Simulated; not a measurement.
# Al2Ag2Te3P, PBE: a self-consistent calculation at fixed positions

Program: an electronic-structure code (development build), plane waves with its own PAW datasets. The cell is a crystal's, with a point defect. It was generated, and needn't be a real material.

## Input

Lengths are in Å, energies in eV and positions fractional. Keys for the starting density, mixing and convergence are left out.

```yaml
crystal:
  lattice:
    - [-0.004598, 6.275631, 0.098731]
    - [6.199595, -0.004598, 0.084437]
    - [3.018171, 3.04276, -5.908306]
  atoms:
    - { symbol: Al, position: [0.526869, 0.483428, 0.048662] }
    - { symbol: Al, position: [0.20346, 0.721325, 0.538543] }
    - { symbol: Ag, position: [0.99953, 0.973738, 0.987427] }
    - { symbol: Ag, position: [0.725521, 0.282799, 0.555116] }
    - { symbol: Te, position: [0.382152, 0.351672, 0.726368] }
    - { symbol: Te, position: [0.619628, 0.158392, 0.19375] }
    - { symbol: Te, position: [0.906652, 0.851152, 0.738708] }
    - { symbol: P, position: [0.11862, 0.610563, 0.22145] }
kpoints:
  mp_grid: { grid: [3, 3, 3], shift: [0.5, 0.0, 0.0] }
magnetization:
  spin_polarized: false
scf:
  occupations: { method: fermi_dirac }
  lower_state_search: "off"
hamiltonian:
  pseudopotentials: { kind: paw }
  xc: pbe
basis:
  ecutwfc: 420
```

## Result

- Free energy: -37947.1440 eV per cell, -4743.3930 eV per atom (its zero depends on the PAW datasets)
- Energy extrapolated to zero smearing: -37947.0757 eV per cell
- Valence electrons: 97
- k-points at the start of the run: 14
- Spin: not polarised

Electrons near each atom are the smooth valence density's integral over a sphere (radii in Å: Al 1.40, Ag 1.40, Te 1.40, P 1.39). The spheres may overlap, only waves up to 11 Å⁻¹ are summed, and the values aren't ionic charges.

| Atom | Electrons |
|---|---|
| Al 1 | 2.43 |
| Al 2 | 2.13 |
| Ag 3 | 18.19 |
| Ag 4 | 18.38 |
| Te 5 | 14.50 |
| Te 6 | 14.40 |
| Te 7 | 14.41 |
| P 8 | 4.21 |

Long-wave Fourier components of the smooth valence density, as its integral over the cell times exp(-iG·r), in electrons:

| h k l | d, Å | Re | Im |
|---|---|---|---|
| 0 0 1 | 5.996 | 3.40 | 17.4 |
| 1 0 0 | 5.631 | 7.10 | 20.1 |
| 0 1 0 | 5.567 | 15.3 | -20.9 |
| 1 0 1 | 5.489 | 17.1 | -1.13 |
| 0 1 1 | 5.447 | 17.3 | 10.1 |
| 1 -1 0 | 4.414 | 9.17 | -17.8 |
| 1 1 1 | 4.404 | -8.20 | 8.83 |
| 1 1 0 | 3.621 | 30.8 | 36.9 |
| 1 -1 -1 | 3.559 | 16.1 | -26.9 |
| 1 -1 1 | 3.550 | 26.4 | 30.8 |
| 1 1 2 | 3.482 | 36.2 | -36.9 |
| 1 0 -1 | 3.420 | 11.0 | -16.4 |
| 0 1 -1 | 3.401 | 20.5 | 15.2 |
| 1 0 2 | 3.324 | 25.4 | 16.1 |

This state isn't known to be the ground state.
